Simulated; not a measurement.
# Ge3Ca2Be4Sn, HSE06: a self-consistent calculation at fixed positions

Program: an electronic-structure code (development build), plane waves with its own PAW datasets. The cell is a crystal's, with a point defect. It was generated, and needn't be a real material.

## Input

Lengths are in Å, energies in eV and positions fractional. Keys for the starting density, mixing and convergence are left out.

```yaml
crystal:
  lattice:
    - [3.93335, -0.007779, -0.059833]
    - [-0.007779, 4.121966, -0.008862]
    - [-0.147648, -0.021868, 9.689315]
  atoms:
    - { symbol: Ge, position: [0.271189, 0.243194, 0.377347] }
    - { symbol: Ge, position: [0.725474, 0.750665, 0.63842] }
    - { symbol: Ca, position: [0.260835, 0.265536, 0.742403] }
    - { symbol: Ca, position: [0.763861, 0.760924, 0.263107] }
    - { symbol: Be, position: [0.270955, 0.264027, 0.113164] }
    - { symbol: Be, position: [0.763932, 0.740115, 0.894577] }
    - { symbol: Sn, position: [0.717265, 0.226408, 0.011025] }
    - { symbol: Ge, position: [0.274555, 0.746315, 0.992974] }
    - { symbol: Be, position: [0.742949, 0.261783, 0.502277] }
    - { symbol: Be, position: [0.228536, 0.73944, 0.497247] }
kpoints:
  mp_grid: { grid: [4, 3, 1], shift: [0, 0, 0] }
magnetization:
  spin_polarized: false
scf:
  occupations: { method: fermi_dirac }
hamiltonian:
  pseudopotentials: { kind: paw }
  xc: hse06
basis:
  ecutwfc: 420
```

## Result

The hybrid ran on the mesh above. Its free energy and density were then corrected to a 5×5×2 mesh, by adding the change that a PBE run showed between the two meshes.

- Free energy: -22922.7151 eV per cell, -2292.2715 eV per atom (its zero depends on the PAW datasets)
- Valence electrons: 84
- k-points at the start of the run: 7
- Spin: not polarised

Electrons near each atom are the smooth valence density's integral over a sphere (radii in Å: Ge 1.40, Ca 1.40, Be 1.31, Sn 1.40). The spheres may overlap, only waves up to 11 Å⁻¹ are summed, and the values aren't ionic charges.

| Atom | Electrons |
|---|---|
| Ge 1 | 13.22 |
| Ge 2 | 13.13 |
| Ca 3 | 8.51 |
| Ca 4 | 8.52 |
| Be 5 | 2.44 |
| Be 6 | 2.36 |
| Sn 7 | 12.82 |
| Ge 8 | 13.34 |
| Be 9 | 1.95 |
| Be 10 | 1.91 |

Long-wave Fourier components of the smooth valence density, as its integral over the cell times exp(-iG·r), in electrons:

| h k l | d, Å | Re | Im |
|---|---|---|---|
| 0 0 1 | 9.686 | 6.18 | 0.54 |
| 0 0 2 | 4.843 | 8.94 | 0.18 |
| 0 1 0 | 4.122 | 1.26 | 1.15 |
| 1 0 0 | 3.932 | -6.78 | -1.23 |
| 0 1 -1 | 3.799 | 6.02 | 3.38 |
| 0 1 1 | 3.787 | -4.38 | 0.36 |
| 1 0 -1 | 3.683 | 1.14 | 0.39 |
| 1 0 1 | 3.605 | -4.40 | -1.81 |
| 0 0 3 | 3.229 | 34.3 | -2.88 |
| 0 1 -2 | 3.146 | -13.8 | -0.63 |
| 0 1 2 | 3.132 | 15.9 | 0.05 |
| 1 0 -2 | 3.099 | -21.7 | -3.97 |
| 1 0 2 | 3.008 | 15.4 | -2.83 |
| 1 -1 0 | 2.851 | 12.1 | 0.89 |

This state isn't known to be the ground state.
